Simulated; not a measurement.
# CrS2Ca, a composed functional: a self-consistent calculation at fixed positions

Program: an electronic-structure code (development build), plane waves with its own PAW datasets. The cell is a known structure type with other elements put in, then strained and with its atoms displaced. It was generated, and needn't be a real material.

## Input

Lengths are in Å, energies in eV and positions fractional. Keys for the starting density, mixing and convergence are left out.

```yaml
crystal:
  lattice:
    - [1.758824, 3.201722, 0.066945]
    - [-1.818355, 3.236092, -0.008944]
    - [0.132192, 0.05833, 6.459814]
  atoms:
    - { symbol: Cr, position: [0.857659, 0.107428, 0.986991], spin: 3.0 }
    - { symbol: S, position: [0.40769, 0.250748, 0.211873], spin: 0.0 }
    - { symbol: S, position: [0.620084, 0.665818, 0.771298], spin: 0.0 }
    - { symbol: Ca, position: [0.972358, 0.938238, 0.509549], spin: 0.0 }
kpoints:
  mp_grid: { grid: [4, 3, 2], shift: [0, 0, 0] }
magnetization:
  spin_polarized: true
scf:
  occupations: { method: methfessel_paxton, width: 0.0117 }
hamiltonian:
  pseudopotentials: { kind: paw }
  xc: { preset: r2scan0, exx: 0.074 }
basis:
  ecutwfc: 500
```

## Result

The hybrid ran on the mesh above. Its free energy and density were then corrected to a 6×6×3 mesh, by adding the change that an r2SCAN run showed between the two meshes.

- Free energy: -7019.9438 eV per cell, -1754.9860 eV per atom (its zero depends on the PAW datasets)
- Valence electrons: 36
- k-points at the start of the run: 14
- Spin: collinear
- Total spin moment of the cell: about 4.0 μB

Electrons near each atom are the smooth valence density's integral over a sphere (radii in Å: Cr 1.40, S 1.32, Ca 1.40). The spheres may overlap, only waves up to 11 Å⁻¹ are summed, and the values aren't ionic charges. The spin moments are the program's own, from other spheres that don't overlap.

| Atom | Electrons | Spin moment, μB |
|---|---|---|
| Cr 1 | 13.56 | 2.92 |
| S 2 | 5.70 | 0.01 |
| S 3 | 5.59 | 0.01 |
| Ca 4 | 8.60 | 0.05 |

Long-wave Fourier components of the smooth valence density, as its integral over the cell times exp(-iG·r), in electrons:

| h k l | d, Å | Re | Im |
|---|---|---|---|
| 0 0 1 | 6.455 | 6.01 | 1.61 |
| 0 0 2 | 3.227 | 9.84 | 0.24 |
| 1 1 0 | 3.218 | 12.3 | 4.95 |
| 0 1 0 | 3.151 | 11.5 | -4.21 |
| 1 0 0 | 3.099 | 7.16 | 8.96 |
| 1 1 1 | 2.902 | 8.13 | 1.07 |
| 0 1 -1 | 2.863 | 6.05 | -7.72 |
| 1 1 -1 | 2.859 | -0.20 | -2.44 |
| 1 0 1 | 2.845 | -3.93 | 7.10 |
| 0 1 1 | 2.801 | -2.10 | -8.29 |
| 1 0 -1 | 2.746 | 3.07 | 4.92 |
| 1 1 2 | 2.300 | 12.9 | 5.27 |
| 1 0 2 | 2.288 | 9.50 | 6.96 |
| 0 1 -2 | 2.287 | 10.4 | -3.34 |

This state isn't known to be the ground state. A hybrid can settle in a wrong state on a partly filled d or f shell, so these values are doubtful.
